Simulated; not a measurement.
# F6KYCs2, PBE: a self-consistent calculation at fixed positions

Program: an electronic-structure code (development build), plane waves with its own PAW datasets. The cell is disordered. It was generated, and needn't be a real material.

## Input

Lengths are in Å, energies in eV and positions fractional. Keys for the starting density, mixing and convergence are left out.

```yaml
crystal:
  lattice:
    - [6.45099, 0.457492, -0.269984]
    - [0.062568, 6.036176, -1.775837]
    - [0.838344, -1.124554, 5.797605]
  atoms:
    - { symbol: F, position: [0.914069, 0.163238, 0.554285] }
    - { symbol: F, position: [0.874829, 0.889127, 0.5105] }
    - { symbol: F, position: [0.679542, 0.748347, 0.582545] }
    - { symbol: F, position: [0.873976, 0.77545, 0.758086] }
    - { symbol: F, position: [0.966612, 0.471934, 0.578706] }
    - { symbol: F, position: [0.174539, 0.530974, 0.72834] }
    - { symbol: K, position: [0.259474, 0.590453, 0.342352] }
    - { symbol: "Y", position: [0.2102, 0.947465, 0.007065] }
    - { symbol: Cs, position: [0.484198, 0.142777, 0.540216] }
    - { symbol: Cs, position: [0.79432, 0.528489, 0.050609] }
kpoints:
  mp_grid: { grid: [3, 3, 4], shift: [0.5, 0.0, 0.0] }
magnetization:
  spin_polarized: false
scf:
  occupations: { method: fermi_dirac, width: 0.018 }
  lower_state_search: "off"
hamiltonian:
  pseudopotentials: { kind: paw }
  xc: pbe
basis:
  ecutwfc: 420
```

## Result

- Free energy: -21566.0564 eV per cell, -2156.6056 eV per atom (its zero depends on the PAW datasets)
- Energy extrapolated to zero smearing: -21566.0560 eV per cell
- Valence electrons: 80
- k-points at the start of the run: 19
- Spin: not polarised

Electrons near each atom are the smooth valence density's integral over a sphere (radii in Å: F 0.96, K 1.40, Y 1.40, Cs 1.40). The spheres may overlap, only waves up to 11 Å⁻¹ are summed, and the values aren't ionic charges.

| Atom | Electrons |
|---|---|
| F 1 | 6.60 |
| F 2 | 6.66 |
| F 3 | 6.69 |
| F 4 | 6.69 |
| F 5 | 6.67 |
| F 6 | 6.72 |
| K 7 | 7.89 |
| Y 8 | 8.67 |
| Cs 9 | 6.73 |
| Cs 10 | 6.73 |

Long-wave Fourier components of the smooth valence density, as its integral over the cell times exp(-iG·r), in electrons:

| h k l | d, Å | Re | Im |
|---|---|---|---|
| 1 0 0 | 6.381 | 18.7 | 4.22 |
| 0 1 0 | 5.548 | -4.12 | 14.7 |
| 0 0 1 | 5.261 | -20.5 | 15.4 |
| 0 1 -1 | 5.216 | 4.03 | 2.13 |
| 1 1 0 | 4.524 | -9.11 | 7.56 |
| 1 0 1 | 4.378 | -12.0 | -1.38 |
| 1 -1 1 | 4.049 | -2.42 | -16.0 |
| 1 1 -1 | 4.028 | 13.2 | -2.86 |
| 1 -1 0 | 3.915 | 0.28 | 0.68 |
| 1 0 -1 | 3.801 | 2.43 | -20.0 |
| 2 0 0 | 3.190 | -9.07 | 9.87 |
| 0 1 1 | 3.155 | -2.76 | -0.47 |
| 0 2 -1 | 3.126 | 9.84 | 10.2 |
| 1 1 1 | 3.038 | 0.55 | -21.4 |

This state isn't known to be the ground state.
